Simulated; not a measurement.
# NbP, PBE +U: a self-consistent calculation at fixed positions

Program: an electronic-structure code (development build), plane waves with its own PAW datasets. The cell is a known structure type with other elements put in, at an estimated volume. It was generated, and needn't be a real material.

## Input

Lengths are in Å, energies in eV and positions fractional. Keys for the starting density, mixing and convergence are left out.

```yaml
crystal:
  lattice:
    - [0.0, 2.63534519, 2.63534519]
    - [2.63534519, 0.0, 2.63534519]
    - [2.63534519, 2.63534519, 0.0]
  atoms:
    - { symbol: Nb, position: [0.0, 0.0, 0.0], spin: 2.0 }
    - { symbol: P, position: [0.5, 0.5, 0.5] }
kpoints:
  mp_grid: { grid: [6, 6, 6], shift: [0.0, 0.0, 0.0] }
magnetization:
  spin_polarized: true
scf:
  occupations: { method: gaussian, width: 0.0576 }
hamiltonian:
  pseudopotentials: { kind: paw }
  xc: pbe
  hubbard:
    projectors: all-electron-ortho-atomic
    sites: [{ species: Nb, l: d, u_eff: 2.65 }]
basis:
  ecutwfc: 420
```

## Result

- Free energy: -5305.8386 eV per cell, -2652.9193 eV per atom (its zero depends on the PAW datasets)
- Energy extrapolated to zero smearing: -5305.8374 eV per cell
- Valence electrons: 18
- k-points at the start of the run: 16
- Spin: collinear
- Total spin moment of the cell: about 1.3 μB

Electrons near each atom are the smooth valence density's integral over a sphere (radii in Å: Nb 1.40, P 1.39). The spheres may overlap, only waves up to 11 Å⁻¹ are summed, and the values aren't ionic charges. The spin moments are the program's own, from other spheres that don't overlap.

| Atom | Electrons | Spin moment, μB |
|---|---|---|
| Nb 1 | 11.22 | 0.98 |
| P 2 | 4.80 | -0.08 |

Eigenvalues of the Hubbard occupation matrices (spin up; spin down):

- Nb 1 4d: 0.50 0.50 0.61 0.61 0.61; 0.22 0.22 0.22 0.36 0.36

Long-wave Fourier components of the smooth valence density, as its integral over the cell times exp(-iG·r), in electrons:

| h k l | d, Å | Re | Im |
|---|---|---|---|
| 0 0 1 | 3.043 | 4.99 | 0.00 |
| 0 1 0 | 3.043 | 4.99 | 0.00 |
| 1 0 0 | 3.043 | 4.99 | 0.00 |
| 1 1 1 | 3.043 | 4.99 | 0.00 |
| 0 1 1 | 2.635 | 7.02 | 0.00 |
| 1 0 1 | 2.635 | 7.02 | 0.00 |
| 1 1 0 | 2.635 | 7.02 | 0.00 |
| 0 1 -1 | 1.863 | 3.36 | 0.00 |
| 1 0 -1 | 1.863 | 3.36 | 0.00 |
| 1 1 2 | 1.863 | 3.36 | 0.00 |
| 1 2 1 | 1.863 | 3.36 | 0.00 |
| 1 -1 0 | 1.863 | 3.36 | 0.00 |
| 2 1 1 | 1.863 | 3.36 | 0.00 |
| 0 1 2 | 1.589 | 2.34 | 0.00 |

A later search on this cell and these settings reached a state 1.9 meV per atom lower, so the state above isn't the ground state.
